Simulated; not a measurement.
# K3, r2SCAN: a self-consistent calculation at fixed positions

Program: an electronic-structure code (development build), plane waves with its own PAW datasets. The system is an isolated atom, molecule or cluster in a periodic box.

## Input

Lengths are in Å, energies in eV and positions fractional. Keys for the starting density, mixing and convergence are left out.

```yaml
crystal:
  lattice:
    - [14.380926, 0.0, 0.0]
    - [0.0, 14.380926, 0.0]
    - [0.0, 0.0, 14.380926]
  atoms:
    - { symbol: K, position: [0.5, 0.5, 0.5] }
    - { symbol: K, position: [0.331301973, 0.665949925, 0.5] }
    - { symbol: K, position: [0.658326157, 0.495478928, 0.70615208] }
kpoints:
  mp_grid: { grid: [1, 1, 1], shift: [0.0, 0.0, 0.0] }
magnetization:
  spin_polarized: false
scf:
  occupations: { method: fermi_dirac, width: 0.0359 }
  lower_state_search: "off"
hamiltonian:
  pseudopotentials: { kind: paw }
  xc: r2scan
basis:
  ecutwfc: 500
```

## Result

- Free energy: -4625.1286 eV per cell, -1541.7095 eV per atom (its zero depends on the PAW datasets)
- Energy extrapolated to zero smearing: -4625.1037 eV per cell
- Valence electrons: 27
- k-points at the start of the run: 1
- Spin: not polarised

Electrons near each atom are the smooth valence density's integral over a sphere (radii in Å: K 1.40). The spheres may overlap, only waves up to 11 Å⁻¹ are summed, and the values aren't ionic charges.

| Atom | Electrons |
|---|---|
| K 1 | 7.81 |
| K 2 | 7.80 |
| K 3 | 7.80 |

Long-wave Fourier components of the smooth valence density, as its integral over the cell times exp(-iG·r), in electrons:

| h k l | d, Å | Re | Im |
|---|---|---|---|
| 0 0 1 | 14.381 | -19.7 | 8.31 |
| 0 1 0 | 14.381 | -21.7 | 7.21 |
| 1 0 0 | 14.381 | -17.6 | -0.30 |
| 0 1 1 | 10.169 | 15.1 | -15.1 |
| 0 1 -1 | 10.169 | 14.6 | 0.89 |
| 1 0 1 | 10.169 | 6.96 | 0.81 |
| 1 0 -1 | 10.169 | 20.4 | 9.69 |
| 1 1 0 | 10.169 | 21.3 | -6.68 |
| 1 -1 0 | 10.169 | 8.51 | 0.25 |
| 1 1 1 | 8.303 | -11.0 | 6.19 |
| 1 1 -1 | 8.303 | -23.6 | -2.71 |
| 1 -1 1 | 8.303 | 1.40 | -1.00 |
| 1 -1 -1 | 8.303 | -11.8 | -9.20 |
| 0 0 2 | 7.191 | 8.94 | -4.23 |

This state isn't known to be the ground state.
